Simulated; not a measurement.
# Zn2P2Ca, a composed functional: a self-consistent calculation at fixed positions

Program: an electronic-structure code (development build), plane waves with its own PAW datasets. The cell is a known structure type with other elements put in, at an estimated volume, with no exact symmetry. It was generated, and needn't be a real material.

## Input

Lengths are in Å, energies in eV and positions fractional. Keys for the starting density, mixing and convergence are left out.

```yaml
crystal:
  lattice:
    - [1.96189547, 3.47919089, 0.02970579]
    - [-2.04681348, 3.52821799, 0.01775822]
    - [0.02022484, 0.04639184, 6.80957372]
  atoms:
    - { symbol: Zn, position: [0.354125, 0.31923, 0.635562] }
    - { symbol: Zn, position: [0.654158, 0.688886, 0.376784] }
    - { symbol: P, position: [0.336168, 0.329759, 0.260465] }
    - { symbol: P, position: [0.661902, 0.673923, 0.750128] }
    - { symbol: Ca, position: [0.984203, 0.009393, 0.99264] }
kpoints:
  mp_grid: { grid: [5, 5, 3], shift: [0.0, 0.0, 0.0] }
magnetization:
  spin_polarized: false
scf:
  occupations: { method: gaussian, width: 0.0123 }
  lower_state_search: "off"
hamiltonian:
  pseudopotentials: { kind: paw }
  xc: { exchange: r2scan, correlation: pbesol }
basis:
  ecutwfc: 500
```

## Result

- Free energy: -10014.0935 eV per cell, -2002.8187 eV per atom (its zero depends on the PAW datasets)
- Energy extrapolated to zero smearing: -10014.0935 eV per cell
- Valence electrons: 44
- k-points at the start of the run: 38
- Spin: not polarised

Electrons near each atom are the smooth valence density's integral over a sphere (radii in Å: Zn 1.40, P 1.39, Ca 1.40). The spheres may overlap, only waves up to 11 Å⁻¹ are summed, and the values aren't ionic charges.

| Atom | Electrons |
|---|---|
| Zn 1 | 11.30 |
| Zn 2 | 11.29 |
| P 3 | 4.70 |
| P 4 | 4.74 |
| Ca 5 | 8.46 |

Long-wave Fourier components of the smooth valence density, as its integral over the cell times exp(-iG·r), in electrons:

| h k l | d, Å | Re | Im |
|---|---|---|---|
| 0 0 1 | 6.809 | -6.79 | 0.97 |
| 0 1 0 | 3.516 | -3.31 | -0.16 |
| 1 1 0 | 3.503 | -5.48 | 0.74 |
| 1 0 0 | 3.443 | -6.94 | 0.89 |
| 0 0 2 | 3.405 | 0.41 | 0.99 |
| 1 1 1 | 3.132 | 4.58 | 0.79 |
| 0 1 1 | 3.126 | 18.4 | -0.96 |
| 0 1 -1 | 3.122 | 2.60 | -0.61 |
| 1 1 -1 | 3.098 | 19.1 | -0.34 |
| 1 0 1 | 3.087 | 19.3 | -0.17 |
| 1 0 -1 | 3.058 | 5.85 | 0.40 |
| 1 1 2 | 2.458 | 18.8 | -1.16 |
| 0 1 2 | 2.447 | -7.61 | 1.45 |
| 0 1 -2 | 2.444 | 19.4 | 0.07 |

This state isn't known to be the ground state.
